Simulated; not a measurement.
# O6Sc2ReDy, r2SCAN: a self-consistent calculation at fixed positions

Program: an electronic-structure code (development build), plane waves with its own PAW datasets. The cell is a known structure type with other elements put in, at an estimated volume. It was generated, and needn't be a real material.

## Input

Lengths are in Å, energies in eV and positions fractional. Keys for the starting density, mixing and convergence are left out.

```yaml
crystal:
  lattice:
    - [0.0, 3.927183, 3.927183]
    - [3.927183, 0.0, 3.927183]
    - [3.927183, 3.927183, 0.0]
  atoms:
    - { symbol: O, position: [0.75, 0.25, 0.25] }
    - { symbol: O, position: [0.25, 0.75, 0.25] }
    - { symbol: O, position: [0.25, 0.75, 0.75] }
    - { symbol: O, position: [0.75, 0.25, 0.75] }
    - { symbol: O, position: [0.25, 0.25, 0.75] }
    - { symbol: O, position: [0.75, 0.75, 0.25] }
    - { symbol: Sc, position: [0.25, 0.25, 0.25] }
    - { symbol: Sc, position: [0.75, 0.75, 0.75] }
    - { symbol: Re, position: [0.0, 0.0, 0.0] }
    - { symbol: Dy, position: [0.5, 0.5, 0.5] }
kpoints:
  mp_grid: { grid: [4, 4, 4], shift: [0.0, 0.0, 0.0] }
magnetization:
  spin_polarized: false
scf:
  occupations: { method: fermi_dirac }
  lower_state_search: standard
hamiltonian:
  pseudopotentials: { kind: paw }
  xc: r2scan
basis:
  ecutwfc: 500
```

## Result

- Free energy: -29190.6540 eV per cell, -2919.0654 eV per atom (its zero depends on the PAW datasets)
- Energy extrapolated to zero smearing: -29190.4797 eV per cell
- Valence electrons: 93
- k-points at the start of the run: 36 (the crystal's symmetry wasn't imposed)
- Spin: not polarised

Electrons near each atom are the smooth valence density's integral over a sphere (radii in Å: O 0.95, Sc 1.40, Re 1.40, Dy 1.40). The spheres may overlap, only waves up to 11 Å⁻¹ are summed, and the values aren't ionic charges.

| Atom | Electrons |
|---|---|
| O 1 | 5.82 |
| O 2 | 5.82 |
| O 3 | 5.82 |
| O 4 | 5.82 |
| O 5 | 5.82 |
| O 6 | 5.82 |
| Sc 7 | 9.13 |
| Sc 8 | 9.13 |
| Re 9 | 14.55 |
| Dy 10 | 19.48 |

Long-wave Fourier components of the smooth valence density, as its integral over the cell times exp(-iG·r), in electrons:

| h k l | d, Å | Re | Im |
|---|---|---|---|
| 0 0 1 | 4.535 | -4.79 | 0.00 |
| 0 1 0 | 4.535 | -4.81 | 0.00 |
| 1 0 0 | 4.535 | -4.79 | 0.00 |
| 1 1 1 | 4.535 | -4.79 | 0.00 |
| 0 1 1 | 3.927 | 20.4 | 0.00 |
| 1 0 1 | 3.927 | 20.4 | 0.00 |
| 1 1 0 | 3.927 | 20.4 | 0.00 |
| 0 1 -1 | 2.777 | 22.6 | 0.00 |
| 1 0 -1 | 2.777 | 22.5 | 0.00 |
| 1 1 2 | 2.777 | 22.5 | 0.00 |
| 1 -1 0 | 2.777 | 22.6 | 0.00 |
| 1 2 1 | 2.777 | 22.6 | 0.00 |
| 2 1 1 | 2.777 | 22.5 | 0.00 |
| 1 1 -1 | 2.368 | -4.23 | 0.00 |

This state isn't known to be the ground state.
